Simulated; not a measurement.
# K8Sb8, PBEsol: a self-consistent calculation at fixed positions

Program: an electronic-structure code (development build), plane waves with its own PAW datasets. The cell matches entry 8103558 of the Crystallography Open Database, at 1.018 times its volume per atom.

## Input

Lengths are in Å, energies in eV and positions fractional. Keys for the starting density, mixing and convergence are left out.

```yaml
crystal:
  lattice:
    - [7.19922471, 0.0, 0.0]
    - [0.0, 6.95878106, 0.0]
    - [-5.71425886, 0.0, 12.15994928]
  atoms:
    - { symbol: K, position: [0.2189, 0.399, 0.3318] }
    - { symbol: K, position: [0.7811, 0.899, 0.1682] }
    - { symbol: K, position: [0.7811, 0.601, 0.6682] }
    - { symbol: K, position: [0.2189, 0.101, 0.8318] }
    - { symbol: Sb, position: [0.32222, 0.89906, 0.28645] }
    - { symbol: Sb, position: [0.67778, 0.39906, 0.21355] }
    - { symbol: Sb, position: [0.67778, 0.10094, 0.71355] }
    - { symbol: Sb, position: [0.32222, 0.60094, 0.78645] }
    - { symbol: Sb, position: [0.31909, 0.1662, 0.12312] }
    - { symbol: Sb, position: [0.68091, 0.6662, 0.37688] }
    - { symbol: Sb, position: [0.68091, 0.8338, 0.87688] }
    - { symbol: Sb, position: [0.31909, 0.3338, 0.62312] }
    - { symbol: K, position: [0.2395, 0.6668, 0.0317] }
    - { symbol: K, position: [0.7605, 0.1668, 0.4683] }
    - { symbol: K, position: [0.7605, 0.3332, 0.9683] }
    - { symbol: K, position: [0.2395, 0.8332, 0.5317] }
kpoints:
  mp_grid: { grid: [3, 3, 2], shift: [0.5, 0.5, 0.5] }
magnetization:
  spin_polarized: false
scf:
  occupations: { method: fermi_dirac }
hamiltonian:
  pseudopotentials: { kind: paw }
  xc: pbesol
basis:
  ecutwfc: 420
```

## Result

- Free energy: -63399.6755 eV per cell, -3962.4797 eV per atom (its zero depends on the PAW datasets)
- Energy extrapolated to zero smearing: -63399.6706 eV per cell
- Valence electrons: 192
- k-points at the start of the run: 6
- Spin: not polarised

Electrons near each atom are the smooth valence density's integral over a sphere (radii in Å: K 1.40, Sb 1.40). The spheres may overlap, only waves up to 11 Å⁻¹ are summed, and the values aren't ionic charges.

| Atom | Electrons |
|---|---|
| K 1 | 7.83 |
| K 2 | 7.83 |
| K 3 | 7.83 |
| K 4 | 7.83 |
| Sb 5 | 13.12 |
| Sb 6 | 13.12 |
| Sb 7 | 13.12 |
| Sb 8 | 13.12 |
| Sb 9 | 13.10 |
| Sb 10 | 13.10 |
| Sb 11 | 13.10 |
| Sb 12 | 13.10 |
| K 13 | 7.83 |
| K 14 | 7.83 |
| K 15 | 7.83 |
| K 16 | 7.83 |

Long-wave Fourier components of the smooth valence density, as its integral over the cell times exp(-iG·r), in electrons:

| h k l | d, Å | Re | Im |
|---|---|---|---|
| 1 0 0 | 6.516 | -37.6 | 0.00 |
| 0 0 2 | 6.080 | -33.3 | 0.00 |
| 0 1 1 | 6.040 | 6.35 | 0.00 |
| 0 1 -1 | 6.040 | 6.35 | 0.00 |
| 1 0 -2 | 5.859 | 31.2 | 0.00 |
| 1 1 -1 | 4.986 | 25.7 | 0.00 |
| 1 -1 -1 | 4.986 | 25.7 | 0.00 |
| 1 1 0 | 4.756 | -4.32 | 0.00 |
| 1 -1 0 | 4.756 | 4.32 | 0.00 |
| 0 1 2 | 4.579 | -30.0 | 0.00 |
| 0 1 -2 | 4.579 | 30.0 | 0.00 |
| 1 1 -2 | 4.482 | -19.3 | 0.00 |
| 1 -1 -2 | 4.482 | 19.3 | 0.00 |
| 1 1 1 | 4.026 | -27.1 | 0.00 |

This state isn't known to be the ground state.
